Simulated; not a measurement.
# SnLuAu, PBE: a self-consistent calculation at fixed positions

Program: an electronic-structure code (development build), plane waves with its own PAW datasets. The cell matches entry 1510228 of the Crystallography Open Database, at 1.011 times its volume per atom.

## Input

Lengths are in Å, energies in eV and positions fractional. Keys for the starting density, mixing and convergence are left out.

```yaml
crystal:
  lattice:
    - [0.0, 3.294811, 3.294811]
    - [3.294811, 0.0, 3.294811]
    - [3.294811, 3.294811, 0.0]
  atoms:
    - { symbol: Sn, position: [0.0, 0.0, 0.0] }
    - { symbol: Lu, position: [0.5, 0.5, 0.5] }
    - { symbol: Au, position: [0.25, 0.25, 0.25] }
kpoints:
  mp_grid: { grid: [5, 5, 5], shift: [0.0, 0.0, 0.0] }
magnetization:
  spin_polarized: false
scf:
  occupations: { method: fermi_dirac }
  lower_state_search: "off"
hamiltonian:
  pseudopotentials: { kind: paw }
  xc: pbe
basis:
  ecutwfc: 420
```

## Result

- Free energy: -33908.2745 eV per cell, -11302.7582 eV per atom (its zero depends on the PAW datasets)
- Energy extrapolated to zero smearing: -33908.2680 eV per cell
- Valence electrons: 58
- k-points at the start of the run: 10
- Spin: not polarised

Electrons near each atom are the smooth valence density's integral over a sphere (radii in Å: Sn 1.40, Lu 1.40, Au 1.40). The spheres may overlap, only waves up to 11 Å⁻¹ are summed, and the values aren't ionic charges.

| Atom | Electrons |
|---|---|
| Sn 1 | 12.33 |
| Lu 2 | 22.90 |
| Au 3 | 18.05 |

Long-wave Fourier components of the smooth valence density, as its integral over the cell times exp(-iG·r), in electrons:

| h k l | d, Å | Re | Im |
|---|---|---|---|
| 0 1 0 | 3.804 | -9.57 | -13.9 |
| 1 0 0 | 3.804 | -9.57 | -13.9 |
| 0 0 1 | 3.804 | -9.57 | -13.9 |
| 1 1 1 | 3.804 | -9.57 | 13.9 |
| 0 1 1 | 3.295 | 14.2 | 0.00 |
| 1 0 1 | 3.295 | 14.2 | 0.00 |
| 1 1 0 | 3.295 | 14.2 | 0.00 |
| 1 -1 0 | 2.330 | 29.5 | 0.00 |
| 0 1 -1 | 2.330 | 29.5 | 0.00 |
| 1 0 -1 | 2.330 | 29.5 | 0.00 |
| 1 2 1 | 2.330 | 29.5 | 0.00 |
| 2 1 1 | 2.330 | 29.5 | 0.00 |
| 1 1 2 | 2.330 | 29.5 | 0.00 |
| 0 1 2 | 1.987 | -7.34 | 6.81 |

This state isn't known to be the ground state.
